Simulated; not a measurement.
# F6KYCs2, a composed functional: a self-consistent calculation at fixed positions

Program: an electronic-structure code (development build), plane waves with its own PAW datasets. The cell is a slab in vacuum. It was generated, and needn't be a real material.

## Input

Lengths are in Å, energies in eV and positions fractional. Keys for the starting density, mixing and convergence are left out.

```yaml
crystal:
  lattice:
    - [9.61575, 0.0, 0.0]
    - [0.595773, 6.685334, 0.0]
    - [0.0, 0.0, 18.8111013]
  atoms:
    - { symbol: F, position: [0.605587, 0.385655, 0.54550504] }
    - { symbol: F, position: [0.380405, 0.617275, 0.46881236] }
    - { symbol: F, position: [0.15504, 0.387801, 0.5454107] }
    - { symbol: F, position: [0.888369, 0.655923, 0.45186084] }
    - { symbol: F, position: [0.883371, 0.103549, 0.45552131] }
    - { symbol: F, position: [0.38427, 0.165749, 0.4690278] }
    - { symbol: K, position: [0.880813, 0.380267, 0.54813916] }
    - { symbol: "Y", position: [0.378566, 0.379679, 0.54575594] }
    - { symbol: Cs, position: [0.638979, 0.886049, 0.54567498] }
    - { symbol: Cs, position: [0.135131, 0.880565, 0.54470349] }
kpoints:
  mp_grid: { grid: [2, 3, 1], shift: [0.0, 0.0, 0.0] }
magnetization:
  spin_polarized: false
scf:
  occupations: { method: fermi_dirac, width: 0.0285 }
  lower_state_search: "off"
hamiltonian:
  pseudopotentials: { kind: paw }
  xc: { exchange: pbe, correlation: pbe }
efield:
  axis: 3
  dipole_correction: true
basis:
  ecutwfc: 420
```

## Result

- Free energy: -21586.6271 eV per cell, -2158.6627 eV per atom (its zero depends on the PAW datasets)
- Energy extrapolated to zero smearing: -21586.6163 eV per cell
- Valence electrons: 80
- k-points at the start of the run: 4
- Spin: not polarised

Electrons near each atom are the smooth valence density's integral over a sphere (radii in Å: F 0.96, K 1.40, Y 1.40, Cs 1.40). The spheres may overlap, only waves up to 11 Å⁻¹ are summed, and the values aren't ionic charges.

| Atom | Electrons |
|---|---|
| F 1 | 6.68 |
| F 2 | 6.64 |
| F 3 | 6.69 |
| F 4 | 6.56 |
| F 5 | 6.57 |
| F 6 | 6.67 |
| K 7 | 7.86 |
| Y 8 | 9.09 |
| Cs 9 | 6.65 |
| Cs 10 | 6.65 |

Long-wave Fourier components of the smooth valence density, as its integral over the cell times exp(-iG·r), in electrons:

| h k l | d, Å | Re | Im |
|---|---|---|---|
| 0 0 1 | 18.811 | -75.8 | 7.11 |
| 1 0 0 | 9.578 | -2.00 | -2.48 |
| 0 0 2 | 9.406 | 64.4 | -12.3 |
| 1 0 1 | 8.535 | 3.56 | 0.84 |
| 1 0 -1 | 8.535 | 0.66 | 4.30 |
| 1 0 2 | 6.711 | -5.03 | 0.19 |
| 1 0 -2 | 6.711 | 0.07 | -5.91 |
| 0 1 0 | 6.685 | -12.3 | -10.9 |
| 0 1 1 | 6.299 | 15.3 | 6.85 |
| 0 1 -1 | 6.299 | 8.20 | 14.0 |
| 0 0 3 | 6.270 | -48.1 | 14.7 |
| 1 1 0 | 5.726 | 0.82 | 8.09 |
| 1 1 1 | 5.478 | -0.55 | -7.72 |
| 1 1 -1 | 5.478 | -1.14 | -7.76 |

This state isn't known to be the ground state.
